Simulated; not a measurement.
# Ga2Ti2F4, PBE: a self-consistent calculation at fixed positions

Program: an electronic-structure code (development build), plane waves with its own PAW datasets. The cell is disordered. It was generated, and needn't be a real material.

## Input

Lengths are in Å, energies in eV and positions fractional. Keys for the starting density, mixing and convergence are left out.

```yaml
crystal:
  lattice:
    - [4.68734, -0.244299, 0.623656]
    - [-0.124527, 5.385302, 0.028813]
    - [0.978139, 0.579272, 4.639697]
  atoms:
    - { symbol: Ga, position: [0.451912, 0.686124, 0.970569] }
    - { symbol: Ga, position: [0.869099, 0.391258, 0.872571] }
    - { symbol: Ti, position: [0.844616, 0.684268, 0.342889] }
    - { symbol: Ti, position: [0.507391, 0.140013, 0.56197] }
    - { symbol: F, position: [0.670032, 0.012956, 0.069124] }
    - { symbol: F, position: [0.315703, 0.564745, 0.611942] }
    - { symbol: F, position: [0.332498, 0.202553, 0.134891] }
    - { symbol: F, position: [0.06497, 0.069765, 0.005289] }
kpoints:
  mp_grid: { grid: [4, 4, 4], shift: [0.5, 0.5, 0.0] }
magnetization:
  spin_polarized: false
scf:
  occupations: { method: fermi_dirac }
  lower_state_search: "off"
hamiltonian:
  pseudopotentials: { kind: paw }
  xc: pbe
basis:
  ecutwfc: 420
```

## Result

- Free energy: -15792.6390 eV per cell, -1974.0799 eV per atom (its zero depends on the PAW datasets)
- Energy extrapolated to zero smearing: -15792.5305 eV per cell
- Valence electrons: 78
- k-points at the start of the run: 32
- Spin: not polarised

Electrons near each atom are the smooth valence density's integral over a sphere (radii in Å: Ga 1.40, Ti 1.40, F 0.96). The spheres may overlap, only waves up to 11 Å⁻¹ are summed, and the values aren't ionic charges.

| Atom | Electrons |
|---|---|
| Ga 1 | 12.00 |
| Ga 2 | 12.04 |
| Ti 3 | 10.53 |
| Ti 4 | 10.43 |
| F 5 | 6.76 |
| F 6 | 6.68 |
| F 7 | 6.70 |
| F 8 | 6.75 |

Long-wave Fourier components of the smooth valence density, as its integral over the cell times exp(-iG·r), in electrons:

| h k l | d, Å | Re | Im |
|---|---|---|---|
| 0 1 0 | 5.308 | -2.70 | -2.18 |
| 0 0 1 | 4.465 | 15.8 | 1.89 |
| 1 0 0 | 4.446 | -9.82 | 4.70 |
| 1 0 1 | 3.868 | 5.82 | -1.47 |
| 0 1 1 | 3.710 | 9.13 | -10.8 |
| 1 -1 0 | 3.631 | -3.28 | 2.05 |
| 1 1 0 | 3.222 | -6.63 | -3.23 |
| 0 1 -1 | 3.183 | -1.01 | 6.43 |
| 1 1 1 | 3.170 | 16.0 | -8.63 |
| 1 -1 1 | 3.084 | -6.33 | 0.68 |
| 1 0 -1 | 2.725 | 0.81 | 2.51 |
| 0 2 0 | 2.654 | -2.21 | -20.1 |
| 1 -1 -1 | 2.609 | 9.60 | 24.1 |
| 0 2 1 | 2.454 | -5.02 | 10.2 |

This state isn't known to be the ground state.
